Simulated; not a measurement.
# K6B2As4, PBE: a self-consistent calculation at fixed positions

Program: an electronic-structure code (development build), plane waves with its own PAW datasets. The cell is a known structure type with other elements put in, then strained and with its atoms displaced. It was generated, and needn't be a real material.

## Input

Lengths are in Å, energies in eV and positions fractional. Keys for the starting density, mixing and convergence are left out.

```yaml
crystal:
  lattice:
    - [4.906865, 4.550146, 0.078956]
    - [4.941597, -4.586706, 0.043291]
    - [3.285605, -0.04635, -8.249603]
  atoms:
    - { symbol: K, position: [0.150846, 0.267485, 0.521253] }
    - { symbol: K, position: [0.75886, 0.855419, 0.977126] }
    - { symbol: K, position: [0.845331, 0.746324, 0.485977] }
    - { symbol: K, position: [0.258623, 0.158125, 0.0058] }
    - { symbol: B, position: [0.721828, 0.279589, 0.752422] }
    - { symbol: B, position: [0.27678, 0.72002, 0.254913] }
    - { symbol: K, position: [0.337467, 0.64655, 0.742118] }
    - { symbol: K, position: [0.651687, 0.345452, 0.243328] }
    - { symbol: As, position: [0.599069, 0.142759, 0.635612] }
    - { symbol: As, position: [0.845973, 0.420804, 0.860193] }
    - { symbol: As, position: [0.399387, 0.859842, 0.346068] }
    - { symbol: As, position: [0.159296, 0.60152, 0.147404] }
kpoints:
  mp_grid: { grid: [3, 3, 2], shift: [0.0, 0.5, 0.0] }
magnetization:
  spin_polarized: false
scf:
  occupations: { method: fermi_dirac }
  lower_state_search: "off"
hamiltonian:
  pseudopotentials: { kind: paw }
  xc: pbe
basis:
  ecutwfc: 420
```

## Result

- Free energy: -28966.7620 eV per cell, -2413.8968 eV per atom (its zero depends on the PAW datasets)
- Energy extrapolated to zero smearing: -28966.7618 eV per cell
- Valence electrons: 120
- k-points at the start of the run: 10
- Spin: not polarised

Electrons near each atom are the smooth valence density's integral over a sphere (radii in Å: K 1.40, B 1.15, As 1.40). The spheres may overlap, only waves up to 11 Å⁻¹ are summed, and the values aren't ionic charges.

| Atom | Electrons |
|---|---|
| K 1 | 7.84 |
| K 2 | 7.84 |
| K 3 | 7.84 |
| K 4 | 7.84 |
| B 5 | 2.88 |
| B 6 | 3.37 |
| K 7 | 7.83 |
| K 8 | 7.84 |
| As 9 | 14.21 |
| As 10 | 14.27 |
| As 11 | 14.41 |
| As 12 | 14.42 |

Long-wave Fourier components of the smooth valence density, as its integral over the cell times exp(-iG·r), in electrons:

| h k l | d, Å | Re | Im |
|---|---|---|---|
| 0 0 1 | 8.290 | 0.09 | -0.25 |
| 0 1 0 | 6.494 | -7.91 | 0.96 |
| 1 0 0 | 6.468 | -7.66 | -0.57 |
| 0 1 1 | 5.909 | 6.45 | -0.48 |
| 1 0 1 | 5.845 | -8.49 | 1.52 |
| 1 1 1 | 4.819 | 0.39 | -3.43 |
| 1 1 0 | 4.597 | -6.59 | 2.25 |
| 1 0 -1 | 4.581 | 34.8 | -1.28 |
| 0 1 -1 | 4.570 | -34.1 | 1.57 |
| 1 -1 0 | 4.568 | -34.7 | -1.13 |
| 0 0 2 | 4.145 | -3.24 | -0.61 |
| 1 -1 -1 | 4.015 | 0.65 | -3.93 |
| 0 1 2 | 3.994 | 5.22 | -2.81 |
| 1 -1 1 | 3.987 | 1.59 | 0.60 |

This state isn't known to be the ground state.
